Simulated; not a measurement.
# NdNi5, r2SCAN +U: a self-consistent calculation at fixed positions

Program: an electronic-structure code (development build), plane waves with its own PAW datasets. The cell matches entry 2311048 of the Crystallography Open Database, at 0.988 times its volume per atom.

## Input

Lengths are in Å, energies in eV and positions fractional. Keys for the starting density, mixing and convergence are left out.

```yaml
crystal:
  lattice:
    - [4.92807356, 0.0, 0.0]
    - [-2.46403678, 4.26783321, 0.0]
    - [0.0, 0.0, 3.96098394]
  atoms:
    - { symbol: Nd, position: [0.0, 0.0, 0.0], spin: 3.0 }
    - { symbol: Ni, position: [0.3333, 0.6667, 0.0], spin: -2.0 }
    - { symbol: Ni, position: [0.6666, 0.3333, 0.0], spin: 2.0 }
    - { symbol: Ni, position: [0.5, 0.0, 0.5], spin: -2.0 }
    - { symbol: Ni, position: [0.5, 0.5, 0.5], spin: 2.0 }
    - { symbol: Ni, position: [0.0, 0.5, 0.5], spin: -2.0 }
kpoints:
  mp_grid: { grid: [4, 4, 5], shift: [0.0, 0.0, 0.0] }
magnetization:
  spin_polarized: true
scf:
  occupations: { method: fermi_dirac, width: 0.0701 }
hamiltonian:
  pseudopotentials: { kind: paw }
  xc: r2scan
  hubbard:
    projectors: all-electron-ortho-atomic
    sites: [{ species: Ni, l: d, u_eff: 2.9 }]
basis:
  ecutwfc: 500
```

## Result

- Free energy: -36566.7107 eV per cell, -6094.4518 eV per atom (its zero depends on the PAW datasets)
- Energy extrapolated to zero smearing: -36566.6942 eV per cell
- Valence electrons: 104
- k-points at the start of the run: 42 (the crystal's symmetry wasn't imposed)
- Spin: collinear
- Total spin moment of the cell: about 0.8 μB

Electrons near each atom are the smooth valence density's integral over a sphere (radii in Å: Nd 1.40, Ni 1.38). The spheres may overlap, only waves up to 11 Å⁻¹ are summed, and the values aren't ionic charges. The spin moments are the program's own, from other spheres that don't overlap.

| Atom | Electrons | Spin moment, μB |
|---|---|---|
| Nd 1 | 11.53 | 3.17 |
| Ni 2 | 17.97 | -0.35 |
| Ni 3 | 17.97 | -0.35 |
| Ni 4 | 17.91 | -0.66 |
| Ni 5 | 17.84 | -0.93 |
| Ni 6 | 17.90 | -0.75 |

Long-wave Fourier components of the smooth valence density, as its integral over the cell times exp(-iG·r), in electrons:

| h k l | d, Å | Re | Im |
|---|---|---|---|
| 1 0 0 | 4.268 | -21.9 | 0.00 |
| 1 -1 0 | 4.268 | -22.0 | -0.01 |
| 0 1 0 | 4.268 | -21.9 | 0.00 |
| 0 0 1 | 3.961 | -6.32 | 0.00 |
| 1 0 1 | 2.903 | 6.17 | 0.00 |
| 1 0 -1 | 2.903 | 6.17 | 0.00 |
| 1 -1 1 | 2.903 | 6.27 | 0.00 |
| 1 -1 -1 | 2.903 | 6.26 | 0.00 |
| 0 1 1 | 2.903 | 6.19 | 0.00 |
| 0 1 -1 | 2.903 | 6.19 | 0.00 |
| 2 -1 0 | 2.464 | 17.1 | 0.02 |
| 1 1 0 | 2.464 | 17.0 | 0.01 |
| 1 -2 0 | 2.464 | 17.0 | 0.01 |
| 2 0 0 | 2.134 | 25.7 | -0.01 |

This state isn't known to be the ground state. An open f shell has many self-consistent states, and a run often ends in a higher one.
